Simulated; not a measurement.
# Sb2, r2SCANh: a self-consistent calculation at fixed positions

Program: an electronic-structure code (development build), plane waves with its own PAW datasets. The cell is a known structure type with other elements put in, then strained and with its atoms displaced. It was generated, and needn't be a real material.

## Input

Lengths are in Å, energies in eV and positions fractional. Keys for the starting density, mixing and convergence are left out.

```yaml
crystal:
  lattice:
    - [-0.054619, 3.278658, 3.309446]
    - [3.353378, -0.025158, 3.279986]
    - [3.354012, 3.249832, -0.025793]
  atoms:
    - { symbol: Sb, position: [0.013781, 0.98057, 0.995777] }
    - { symbol: Sb, position: [0.258226, 0.257266, 0.219243] }
kpoints:
  mp_grid: { grid: [3, 3, 3], shift: [0, 0, 0] }
magnetization:
  spin_polarized: false
scf:
  occupations: { method: fermi_dirac, width: 0.0238 }
hamiltonian:
  pseudopotentials: { kind: paw }
  xc: r2scanh
basis:
  ecutwfc: 500
```

## Result

The hybrid ran on the mesh above. Its free energy and density were then corrected to a 5×5×5 mesh, by adding the change that an r2SCAN run showed between the two meshes.

- Free energy: -12997.1735 eV per cell, -6498.5867 eV per atom (its zero depends on the PAW datasets)
- Valence electrons: 30
- k-points at the start of the run: 14
- Spin: not polarised

Electrons near each atom are the smooth valence density's integral over a sphere (radii in Å: Sb 1.40). The spheres may overlap, only waves up to 11 Å⁻¹ are summed, and the values aren't ionic charges.

| Atom | Electrons |
|---|---|
| Sb 1 | 13.09 |
| Sb 2 | 13.09 |

Long-wave Fourier components of the smooth valence density, as its integral over the cell times exp(-iG·r), in electrons:

| h k l | d, Å | Re | Im |
|---|---|---|---|
| 1 0 0 | 3.877 | 10.0 | -11.5 |
| 0 0 1 | 3.833 | 12.5 | -10.0 |
| 0 1 0 | 3.833 | 9.98 | -9.24 |
| 1 1 1 | 3.795 | 9.46 | 11.1 |
| 1 1 0 | 3.307 | 0.04 | 1.27 |
| 1 0 1 | 3.276 | 0.08 | -1.88 |
| 1 0 -1 | 2.384 | 14.0 | -2.54 |
| 1 -1 0 | 2.372 | 14.1 | -1.52 |
| 1 2 1 | 2.345 | 13.9 | 1.64 |
| 1 1 2 | 2.334 | 13.7 | 2.61 |
| 2 1 1 | 2.329 | 13.9 | 0.14 |
| 0 1 -1 | 2.327 | 13.7 | -0.98 |
| 1 -1 -1 | 2.047 | 7.02 | 4.49 |
| 0 1 2 | 2.028 | 3.85 | 6.61 |

This state isn't known to be the ground state.
